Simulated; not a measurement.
# Os2LuSi2, r2SCAN: a self-consistent calculation at fixed positions

Program: an electronic-structure code (development build), plane waves with its own PAW datasets. The cell is strained, with displaced atoms. It was generated, and needn't be a real material.

## Input

Lengths are in Å, energies in eV and positions fractional. Keys for the starting density, mixing and convergence are left out.

```yaml
crystal:
  lattice:
    - [0.041206, 4.0922, 0.020382]
    - [4.272103, 0.041206, 0.047316]
    - [2.101678, 2.043021, -4.759762]
  atoms:
    - { symbol: Os, position: [0.761913, 0.201021, 0.56707] }
    - { symbol: Os, position: [0.258526, 0.750815, 0.50706] }
    - { symbol: Lu, position: [0.054966, 0.000547, 0.978043] }
    - { symbol: Si, position: [0.348357, 0.390748, 0.246952] }
    - { symbol: Si, position: [0.639463, 0.593016, 0.772223] }
kpoints:
  mp_grid: { grid: [5, 5, 4], shift: [0.5, 0.5, 0.0] }
magnetization:
  spin_polarized: false
scf:
  occupations: { method: cold, width: 0.0279 }
  lower_state_search: "off"
hamiltonian:
  pseudopotentials: { kind: paw }
  xc: r2scan
basis:
  ecutwfc: 500
```

## Result

- Free energy: -38819.6786 eV per cell, -7763.9357 eV per atom (its zero depends on the PAW datasets)
- Energy extrapolated to zero smearing: -38819.6786 eV per cell
- Valence electrons: 65
- k-points at the start of the run: 51
- Spin: not polarised

Electrons near each atom are the smooth valence density's integral over a sphere (radii in Å: Os 1.40, Lu 1.40, Si 1.40). The spheres may overlap, only waves up to 11 Å⁻¹ are summed, and the values aren't ionic charges.

| Atom | Electrons |
|---|---|
| Os 1 | 15.18 |
| Os 2 | 15.07 |
| Lu 3 | 22.89 |
| Si 4 | 3.90 |
| Si 5 | 4.29 |

Long-wave Fourier components of the smooth valence density, as its integral over the cell times exp(-iG·r), in electrons:

| h k l | d, Å | Re | Im |
|---|---|---|---|
| 0 0 1 | 4.793 | -3.12 | 8.71 |
| 0 1 0 | 3.934 | 20.1 | 0.31 |
| 0 1 1 | 3.869 | 17.6 | 2.59 |
| 1 0 0 | 3.776 | 16.2 | -6.62 |
| 1 0 1 | 3.750 | 11.6 | -2.60 |
| 1 1 1 | 2.984 | 0.91 | -0.84 |
| 1 -1 0 | 2.926 | 0.75 | -1.92 |
| 0 1 -1 | 2.586 | 11.3 | -4.07 |
| 1 1 0 | 2.559 | 29.5 | -4.00 |
| 0 1 2 | 2.531 | 12.5 | 5.09 |
| 1 0 -1 | 2.530 | 17.0 | -6.61 |
| 1 1 2 | 2.508 | 28.6 | -6.42 |
| 1 -1 1 | 2.507 | 27.7 | -9.09 |
| 1 0 2 | 2.507 | 20.5 | -3.94 |

This state isn't known to be the ground state.
